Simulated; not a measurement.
# Eu6Ag4, PBE: a self-consistent calculation at fixed positions

Program: an electronic-structure code (development build), plane waves with its own PAW datasets. The cell matches entry 1509796 of the Crystallography Open Database, at 1.036 times its volume per atom.

## Input

Lengths are in Å, energies in eV and positions fractional. Keys for the starting density, mixing and convergence are left out.

```yaml
crystal:
  lattice:
    - [8.56066153, 0.0, 0.0]
    - [0.0, 8.56066153, 0.0]
    - [0.0, 0.0, 4.56818187]
  atoms:
    - { symbol: Eu, position: [0.173, 0.673, 0.5], spin: 7.0 }
    - { symbol: Eu, position: [0.327, 0.173, 0.5], spin: 7.0 }
    - { symbol: Eu, position: [0.827, 0.327, 0.5], spin: 7.0 }
    - { symbol: Eu, position: [0.673, 0.827, 0.5], spin: 7.0 }
    - { symbol: Ag, position: [0.377, 0.877, 0.0], spin: 0.0 }
    - { symbol: Ag, position: [0.123, 0.377, 0.0], spin: 0.0 }
    - { symbol: Ag, position: [0.623, 0.123, 0.0], spin: 0.0 }
    - { symbol: Ag, position: [0.877, 0.623, 0.0], spin: 0.0 }
    - { symbol: Eu, position: [0.0, 0.0, 0.0], spin: 7.0 }
    - { symbol: Eu, position: [0.5, 0.5, 0.0], spin: 7.0 }
kpoints:
  mp_grid: { grid: [2, 2, 4], shift: [0.5, 0.5, 0.5] }
magnetization:
  spin_polarized: true
scf:
  occupations: { method: fermi_dirac, width: 0.0131 }
hamiltonian:
  pseudopotentials: { kind: paw }
  xc: pbe
basis:
  ecutwfc: 420
```

## Result

- Free energy: -82963.8556 eV per cell, -8296.3856 eV per atom (its zero depends on the PAW datasets)
- Energy extrapolated to zero smearing: -82963.8539 eV per cell
- Valence electrons: 178
- k-points at the start of the run: 2
- Spin: collinear
- Total spin moment of the cell: about 43.1 μB

Electrons near each atom are the smooth valence density's integral over a sphere (radii in Å: Eu 1.40, Ag 1.40). The spheres may overlap, only waves up to 11 Å⁻¹ are summed, and the values aren't ionic charges. The spin moments are the program's own, from other spheres that don't overlap.

| Atom | Electrons | Spin moment, μB |
|---|---|---|
| Eu 1 | 14.74 | 6.87 |
| Eu 2 | 14.74 | 6.87 |
| Eu 3 | 14.74 | 6.87 |
| Eu 4 | 14.74 | 6.87 |
| Ag 5 | 18.02 | 0.00 |
| Ag 6 | 18.02 | 0.00 |
| Ag 7 | 18.02 | 0.00 |
| Ag 8 | 18.02 | 0.00 |
| Eu 9 | 14.76 | 6.92 |
| Eu 10 | 14.76 | 6.92 |

Long-wave Fourier components of the smooth valence density, as its integral over the cell times exp(-iG·r), in electrons:

| h k l | d, Å | Re | Im |
|---|---|---|---|
| 1 1 0 | 6.053 | -18.7 | 0.00 |
| 1 -1 0 | 6.053 | -18.7 | 0.00 |
| 0 0 1 | 4.568 | 37.5 | 0.00 |
| 0 2 0 | 4.280 | -1.88 | 0.00 |
| 2 0 0 | 4.280 | -1.88 | 0.00 |
| 1 2 0 | 3.828 | 7.10 | 0.00 |
| 1 -2 0 | 3.828 | -7.10 | 0.00 |
| 2 1 0 | 3.828 | -7.10 | 0.00 |
| 2 -1 0 | 3.828 | 7.10 | 0.00 |
| 1 1 1 | 3.646 | 2.92 | 0.00 |
| 1 1 -1 | 3.646 | 2.92 | 0.00 |
| 1 -1 1 | 3.646 | 2.92 | 0.00 |
| 1 -1 -1 | 3.646 | 2.92 | 0.00 |
| 0 2 1 | 3.123 | 44.1 | 0.00 |

This state isn't known to be the ground state.
